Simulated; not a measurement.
# Cd4Ca2P4As, r2SCAN with spin-orbit coupling: a self-consistent calculation at fixed positions

Program: an electronic-structure code (development build), plane waves with its own PAW datasets. The cell is a crystal's, with a point defect. It was generated, and needn't be a real material.

## Input

Lengths are in Å, energies in eV and positions fractional. Keys for the starting density, mixing and convergence are left out.

```yaml
crystal:
  lattice:
    - [6.685578, 3.860457, -0.099345]
    - [-2.207135, 3.823406, -0.048755]
    - [-0.041583, -0.116555, 7.471766]
  atoms:
    - { symbol: Cd, position: [0.168701, 0.502005, 0.632078] }
    - { symbol: Cd, position: [0.675787, 0.000999, 0.640684] }
    - { symbol: Cd, position: [0.332882, 0.981024, 0.359461] }
    - { symbol: Cd, position: [0.831797, 0.506802, 0.355023] }
    - { symbol: Ca, position: [0.00374, 0.986781, 0.98789] }
    - { symbol: Ca, position: [0.48964, 0.516539, 0.992623] }
    - { symbol: P, position: [0.172336, 0.480697, 0.243394] }
    - { symbol: P, position: [0.662737, 0.993216, 0.241433] }
    - { symbol: P, position: [0.333315, 0.005144, 0.758017] }
    - { symbol: P, position: [0.84257, 0.496128, 0.759347] }
    - { symbol: As, position: [0.04133, 0.014866, 0.492716] }
kpoints:
  mp_grid: { grid: [3, 4, 3], shift: [0.5, 0.0, 0.5] }
magnetization:
  noncollinear: true
  spin_orbit: true
scf:
  occupations: { method: gaussian, width: 0.2772 }
hamiltonian:
  pseudopotentials: { kind: paw_fr }
  xc: r2scan
total_charge: 1
basis:
  ecutwfc: 500
```

## Result

- Free energy: -44592.2802 eV per cell, -4053.8437 eV per atom (its zero depends on the PAW datasets)
- Energy extrapolated to zero smearing: -44592.2005 eV per cell
- Valence electrons: 134
- k-points at the start of the run: 19
- Spin: spinor wavefunctions, with every site's spin moment under 0.01 μB

Electrons near each atom are the smooth valence density's integral over a sphere (radii in Å: Cd 1.40, Ca 1.40, P 1.39, As 1.40). The spheres may overlap, only waves up to 11 Å⁻¹ are summed, and the values aren't ionic charges.

| Atom | Electrons |
|---|---|
| Cd 1 | 18.81 |
| Cd 2 | 18.62 |
| Cd 3 | 18.78 |
| Cd 4 | 18.66 |
| Ca 5 | 8.29 |
| Ca 6 | 8.28 |
| P 7 | 4.34 |
| P 8 | 4.31 |
| P 9 | 4.33 |
| P 10 | 4.35 |
| As 11 | 14.02 |

Long-wave Fourier components of the smooth valence density, as its integral over the cell times exp(-iG·r), in electrons:

| h k l | d, Å | Re | Im |
|---|---|---|---|
| 1 0 0 | 7.718 | 14.1 | -4.11 |
| 0 0 1 | 7.469 | -42.9 | -0.53 |
| 1 0 -1 | 5.437 | -12.5 | 3.12 |
| 1 0 1 | 5.300 | -13.6 | 3.59 |
| 0 1 0 | 4.414 | 12.1 | 2.53 |
| 2 0 0 | 3.859 | -15.1 | -4.01 |
| 0 1 -1 | 3.837 | -12.7 | 0.12 |
| 1 -1 0 | 3.832 | -11.6 | -0.24 |
| 1 1 0 | 3.831 | -10.4 | -3.91 |
| 0 1 1 | 3.764 | -9.26 | 1.17 |
| 0 0 2 | 3.734 | 2.64 | 2.33 |
| 2 0 -1 | 3.465 | -6.88 | 6.25 |
| 1 1 -1 | 3.453 | 51.1 | 2.23 |
| 1 -1 1 | 3.418 | -10.7 | 2.04 |

This state isn't known to be the ground state.
